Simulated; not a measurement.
# Au2Cs2, LDA: a self-consistent calculation at fixed positions

Program: an electronic-structure code (development build), plane waves with its own PAW datasets. The cell is strained, with displaced atoms. It was generated, and needn't be a real material.

## Input

Lengths are in Å, energies in eV and positions fractional. Keys for the starting density, mixing and convergence are left out.

```yaml
crystal:
  lattice:
    - [4.414146, 0.088379, -4.230862]
    - [0.097487, 4.289022, 0.009108]
    - [4.35089, 0.106595, 4.167606]
  atoms:
    - { symbol: Au, position: [0.01401, 0.985162, 0.987816] }
    - { symbol: Au, position: [0.494707, 0.0275, 0.505889] }
    - { symbol: Cs, position: [0.971273, 0.514235, 0.475687] }
    - { symbol: Cs, position: [0.476777, 0.472057, 0.998877] }
kpoints:
  mp_grid: { grid: [3, 4, 3], shift: [0.0, 0.5, 0.5] }
magnetization:
  spin_polarized: false
scf:
  occupations: { method: fermi_dirac }
  lower_state_search: "off"
hamiltonian:
  pseudopotentials: { kind: paw }
  xc: lda
basis:
  ecutwfc: 420
```

## Result

- Free energy: -36740.1347 eV per cell, -9185.0337 eV per atom (its zero depends on the PAW datasets)
- Energy extrapolated to zero smearing: -36740.1347 eV per cell
- Valence electrons: 56
- k-points at the start of the run: 18
- Spin: not polarised

Electrons near each atom are the smooth valence density's integral over a sphere (radii in Å: Au 1.40, Cs 1.40). The spheres may overlap, only waves up to 11 Å⁻¹ are summed, and the values aren't ionic charges.

| Atom | Electrons |
|---|---|
| Au 1 | 17.74 |
| Au 2 | 17.74 |
| Cs 3 | 6.67 |
| Cs 4 | 6.67 |

Long-wave Fourier components of the smooth valence density, as its integral over the cell times exp(-iG·r), in electrons:

| h k l | d, Å | Re | Im |
|---|---|---|---|
| 1 0 0 | 6.107 | -0.09 | -1.82 |
| 0 0 1 | 6.017 | 0.04 | 0.96 |
| 1 0 1 | 4.379 | 20.3 | -2.71 |
| 0 1 0 | 4.286 | 19.7 | -1.61 |
| 1 0 -1 | 4.199 | 19.6 | -2.21 |
| 1 1 0 | 3.555 | -0.05 | 2.85 |
| 0 1 1 | 3.549 | 0.16 | 4.59 |
| 1 -1 0 | 3.463 | 0.20 | -6.22 |
| 0 1 -1 | 3.435 | 0.06 | 0.47 |
| 1 1 1 | 3.134 | 30.4 | 0.67 |
| 2 0 0 | 3.054 | 29.5 | 0.66 |
| 0 0 2 | 3.008 | 29.3 | 1.86 |
| 1 -1 -1 | 3.006 | 28.8 | 0.07 |
| 1 -1 1 | 2.996 | 28.9 | 1.89 |

This state isn't known to be the ground state.
